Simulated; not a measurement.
# Rb3F6Tl, PBE: a self-consistent calculation at fixed positions

Program: an electronic-structure code (development build), plane waves with its own PAW datasets. The cell is strained, with displaced atoms. It was generated, and needn't be a real material.

## Input

Lengths are in Å, energies in eV and positions fractional. Keys for the starting density, mixing and convergence are left out.

```yaml
crystal:
  lattice:
    - [0.148525, 6.400527, -0.113492]
    - [6.463725, 0.148525, -0.046678]
    - [3.339829, 3.356473, -4.66992]
  atoms:
    - { symbol: Rb, position: [0.493365, 0.500415, 0.998493] }
    - { symbol: F, position: [0.208352, 0.213698, 0.570126] }
    - { symbol: F, position: [0.803749, 0.797133, 0.396394] }
    - { symbol: Rb, position: [0.747176, 0.235886, 0.505718] }
    - { symbol: Rb, position: [0.263085, 0.759652, 0.487041] }
    - { symbol: F, position: [0.003149, 0.293468, 0.010544] }
    - { symbol: F, position: [0.290644, 0.996367, 0.011728] }
    - { symbol: F, position: [0.987506, 0.705126, 0.01177] }
    - { symbol: F, position: [0.702795, 0.003111, 0.007968] }
    - { symbol: Tl, position: [0.006259, 0.007363, 0.993443] }
kpoints:
  mp_grid: { grid: [4, 4, 4], shift: [0.0, 0.0, 0.5] }
magnetization:
  spin_polarized: false
scf:
  occupations: { method: fermi_dirac }
  lower_state_search: "off"
hamiltonian:
  pseudopotentials: { kind: paw }
  xc: pbe
basis:
  ecutwfc: 420
```

## Result

- Free energy: -26097.4648 eV per cell, -2609.7465 eV per atom (its zero depends on the PAW datasets)
- Energy extrapolated to zero smearing: -26097.4648 eV per cell
- Valence electrons: 82
- k-points at the start of the run: 32
- Spin: not polarised

Electrons near each atom are the smooth valence density's integral over a sphere (radii in Å: Rb 1.40, F 0.96, Tl 1.40). The spheres may overlap, only waves up to 11 Å⁻¹ are summed, and the values aren't ionic charges.

| Atom | Electrons |
|---|---|
| Rb 1 | 7.45 |
| F 2 | 6.78 |
| F 3 | 6.84 |
| Rb 4 | 7.50 |
| Rb 5 | 7.50 |
| F 6 | 6.81 |
| F 7 | 6.83 |
| F 8 | 6.81 |
| F 9 | 6.82 |
| Tl 10 | 12.97 |

Long-wave Fourier components of the smooth valence density, as its integral over the cell times exp(-iG·r), in electrons:

| h k l | d, Å | Re | Im |
|---|---|---|---|
| 1 0 1 | 5.333 | 16.1 | -0.48 |
| 0 1 1 | 5.314 | 16.6 | -0.40 |
| 0 1 0 | 5.248 | 17.5 | -0.55 |
| 1 0 0 | 5.161 | 16.3 | -0.48 |
| 1 1 1 | 4.651 | 8.60 | 0.55 |
| 0 0 1 | 4.587 | 18.1 | -2.68 |
| 1 -1 0 | 4.443 | 9.27 | 0.70 |
| 1 1 2 | 3.325 | 4.85 | -0.16 |
| 0 2 1 | 3.229 | 34.4 | 0.45 |
| 1 -1 1 | 3.216 | 4.78 | -0.36 |
| 1 1 0 | 3.210 | 4.54 | -0.11 |
| 2 0 1 | 3.196 | 34.2 | 0.17 |
| 1 -1 -1 | 3.167 | 5.39 | -0.18 |
| 1 2 2 | 2.820 | -5.47 | 0.95 |

This state isn't known to be the ground state.
